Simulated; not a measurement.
# F6NbHf, a composed functional: a self-consistent calculation at fixed positions

Program: an electronic-structure code (development build), plane waves with its own PAW datasets. The cell is a known structure type with other elements put in, then strained and with its atoms displaced. It was generated, and needn't be a real material.

## Input

Lengths are in Å, energies in eV and positions fractional. Keys for the starting density, mixing and convergence are left out.

```yaml
crystal:
  lattice:
    - [-0.076029, 4.191951, 4.197727]
    - [3.966282, 0.092865, 4.028832]
    - [4.057588, 4.114363, 0.001559]
  atoms:
    - { symbol: F, position: [0.235769, 0.222311, 0.766666] }
    - { symbol: F, position: [0.741436, 0.777421, 0.266753] }
    - { symbol: F, position: [0.766937, 0.243807, 0.24159] }
    - { symbol: F, position: [0.23315, 0.745555, 0.772173] }
    - { symbol: F, position: [0.248496, 0.781143, 0.212344] }
    - { symbol: F, position: [0.780463, 0.225425, 0.757271] }
    - { symbol: Nb, position: [0.524339, 0.532423, 0.501945] }
    - { symbol: Hf, position: [0.009385, 0.995248, 0.996389] }
kpoints:
  mp_grid: { grid: [2, 2, 2], shift: [0, 0, 0] }
magnetization:
  spin_polarized: false
scf:
  occupations: { method: fermi_dirac, width: 0.0543 }
hamiltonian:
  pseudopotentials: { kind: paw }
  xc: { preset: r2scan0, exx: 0.095 }
basis:
  ecutwfc: 500
```

## Result

The hybrid ran on the mesh above. Its free energy and density were then corrected to a 4×4×4 mesh, by adding the change that an r2SCAN run showed between the two meshes.

- Free energy: -25158.3729 eV per cell, -3144.7966 eV per atom (its zero depends on the PAW datasets)
- Valence electrons: 81
- k-points at the start of the run: 8
- Spin: not polarised

Electrons near each atom are the smooth valence density's integral over a sphere (radii in Å: F 0.96, Nb 1.40, Hf 1.40). The spheres may overlap, only waves up to 11 Å⁻¹ are summed, and the values aren't ionic charges.

| Atom | Electrons |
|---|---|
| F 1 | 6.84 |
| F 2 | 6.87 |
| F 3 | 6.80 |
| F 4 | 6.88 |
| F 5 | 6.84 |
| F 6 | 6.85 |
| Nb 7 | 11.57 |
| Hf 8 | 25.14 |

Long-wave Fourier components of the smooth valence density, as its integral over the cell times exp(-iG·r), in electrons:

| h k l | d, Å | Re | Im |
|---|---|---|---|
| 1 0 0 | 4.845 | 14.7 | 0.11 |
| 0 0 1 | 4.726 | 14.8 | 0.71 |
| 1 1 1 | 4.726 | 15.7 | 3.10 |
| 0 1 0 | 4.586 | 16.4 | 2.42 |
| 1 1 0 | 4.107 | 41.2 | -5.63 |
| 1 0 1 | 4.104 | 41.6 | -3.18 |
| 0 1 1 | 4.047 | 40.7 | -1.03 |
| 2 1 1 | 2.965 | 12.5 | -3.95 |
| 1 0 -1 | 2.944 | 13.2 | -6.79 |
| 1 1 2 | 2.889 | 12.1 | -3.86 |
| 1 -1 0 | 2.874 | 12.9 | 0.67 |
| 0 1 -1 | 2.845 | 13.2 | -0.25 |
| 1 2 1 | 2.825 | 11.9 | -3.43 |
| 2 1 0 | 2.530 | 10.5 | 1.28 |

This state isn't known to be the ground state.
